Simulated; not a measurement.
# Pd8Bi4, r2SCAN: a self-consistent calculation at fixed positions

Program: an electronic-structure code (development build), plane waves with its own PAW datasets. The cell is a known structure type with other elements put in, at an estimated volume. It was generated, and needn't be a real material.

## Input

Lengths are in Å, energies in eV and positions fractional. Keys for the starting density, mixing and convergence are left out.

```yaml
crystal:
  lattice:
    - [6.001145, 0.0, 0.0]
    - [0.0, 4.439374, 0.0]
    - [0.0, 0.0, 8.522263]
  atoms:
    - { symbol: Pd, position: [0.16511, 0.25, 0.06662] }
    - { symbol: Pd, position: [0.33489, 0.75, 0.56662] }
    - { symbol: Pd, position: [0.66511, 0.25, 0.43338] }
    - { symbol: Pd, position: [0.83489, 0.75, 0.93338] }
    - { symbol: Pd, position: [0.04293, 0.25, 0.71063] }
    - { symbol: Pd, position: [0.45707, 0.75, 0.21063] }
    - { symbol: Pd, position: [0.54293, 0.25, 0.78937] }
    - { symbol: Pd, position: [0.95707, 0.75, 0.28937] }
    - { symbol: Bi, position: [0.2016, 0.25, 0.39316] }
    - { symbol: Bi, position: [0.2984, 0.75, 0.89316] }
    - { symbol: Bi, position: [0.7016, 0.25, 0.10684] }
    - { symbol: Bi, position: [0.7984, 0.75, 0.60684] }
kpoints:
  mp_grid: { grid: [3, 4, 2], shift: [0.0, 0.0, 0.5] }
magnetization:
  spin_polarized: false
scf:
  occupations: { method: methfessel_paxton, width: 0.1559 }
  lower_state_search: "off"
hamiltonian:
  pseudopotentials: { kind: paw }
  xc: r2scan
basis:
  ecutwfc: 500
```

## Result

- Free energy: -105532.5712 eV per cell, -8794.3809 eV per atom (its zero depends on the PAW datasets)
- Energy extrapolated to zero smearing: -105532.5721 eV per cell
- Valence electrons: 204
- k-points at the start of the run: 6
- Spin: not polarised

Electrons near each atom are the smooth valence density's integral over a sphere (radii in Å: Pd 1.40, Bi 1.40). The spheres may overlap, only waves up to 11 Å⁻¹ are summed, and the values aren't ionic charges.

| Atom | Electrons |
|---|---|
| Pd 1 | 17.30 |
| Pd 2 | 17.30 |
| Pd 3 | 17.30 |
| Pd 4 | 17.30 |
| Pd 5 | 17.24 |
| Pd 6 | 17.24 |
| Pd 7 | 17.24 |
| Pd 8 | 17.24 |
| Bi 9 | 12.93 |
| Bi 10 | 12.93 |
| Bi 11 | 12.93 |
| Bi 12 | 12.93 |

Long-wave Fourier components of the smooth valence density, as its integral over the cell times exp(-iG·r), in electrons:

| h k l | d, Å | Re | Im |
|---|---|---|---|
| 1 0 1 | 4.907 | 3.15 | 0.00 |
| 1 0 -1 | 4.907 | 3.15 | 0.00 |
| 0 0 2 | 4.261 | -2.56 | 0.00 |
| 0 1 1 | 3.937 | 6.39 | 0.00 |
| 0 1 -1 | 3.937 | -6.39 | 0.00 |
| 1 0 2 | 3.474 | -6.04 | 0.00 |
| 1 0 -2 | 3.474 | 6.04 | 0.00 |
| 1 1 1 | 3.292 | -10.3 | 0.00 |
| 1 1 -1 | 3.292 | -10.3 | 0.00 |
| 1 -1 1 | 3.292 | 10.3 | 0.00 |
| 1 -1 -1 | 3.292 | 10.3 | 0.00 |
| 2 0 0 | 3.001 | -8.28 | 0.00 |
| 2 0 1 | 2.830 | -4.24 | 0.00 |
| 2 0 -1 | 2.830 | 4.24 | 0.00 |

This state isn't known to be the ground state.
